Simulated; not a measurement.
# BeSb, PBE: a self-consistent calculation at fixed positions

Program: an electronic-structure code (development build), plane waves with its own PAW datasets. The cell is a known structure type with other elements put in, then strained and with its atoms displaced. It was generated, and needn't be a real material.

## Input

Lengths are in Å, energies in eV and positions fractional. Keys for the starting density, mixing and convergence are left out.

```yaml
crystal:
  lattice:
    - [-0.018274, 2.720064, 2.684726]
    - [2.618932, 0.05394, 2.612513]
    - [2.683179, 2.712097, -0.010307]
  atoms:
    - { symbol: Be, position: [0.025697, 0.983802, 0.944361] }
    - { symbol: Sb, position: [0.229722, 0.223899, 0.226905] }
kpoints:
  mp_grid: { grid: [6, 6, 6], shift: [0.5, 0.5, 0.5] }
magnetization:
  spin_polarized: false
scf:
  occupations: { method: fermi_dirac }
  lower_state_search: "off"
hamiltonian:
  pseudopotentials: { kind: paw }
  xc: pbe
basis:
  ecutwfc: 420
```

## Result

- Free energy: -6576.3068 eV per cell, -3288.1534 eV per atom (its zero depends on the PAW datasets)
- Energy extrapolated to zero smearing: -6576.2881 eV per cell
- Valence electrons: 17
- k-points at the start of the run: 108
- Spin: not polarised

Electrons near each atom are the smooth valence density's integral over a sphere (radii in Å: Be 1.31, Sb 1.40). The spheres may overlap, only waves up to 11 Å⁻¹ are summed, and the values aren't ionic charges.

| Atom | Electrons |
|---|---|
| Be 1 | 2.35 |
| Sb 2 | 13.36 |

Long-wave Fourier components of the smooth valence density, as its integral over the cell times exp(-iG·r), in electrons:

| h k l | d, Å | Re | Im |
|---|---|---|---|
| 1 0 0 | 3.118 | 1.85 | -9.22 |
| 0 0 1 | 3.106 | 1.94 | -8.78 |
| 1 1 1 | 3.089 | -3.20 | 8.41 |
| 0 1 0 | 3.007 | 2.07 | -8.70 |
| 1 0 1 | 2.688 | -7.34 | -2.10 |
| 0 1 1 | 2.659 | -7.23 | -2.23 |
| 1 1 0 | 2.652 | -7.21 | -2.33 |
| 2 1 1 | 1.911 | 4.71 | 2.95 |
| 1 0 -1 | 1.908 | 5.54 | -0.12 |
| 1 1 2 | 1.907 | 4.55 | 2.99 |
| 1 -1 0 | 1.874 | 5.45 | -0.22 |
| 0 1 -1 | 1.866 | 5.32 | 0.11 |
| 1 2 1 | 1.849 | 4.35 | 2.99 |
| 2 1 2 | 1.631 | 2.79 | -3.40 |

This state isn't known to be the ground state.
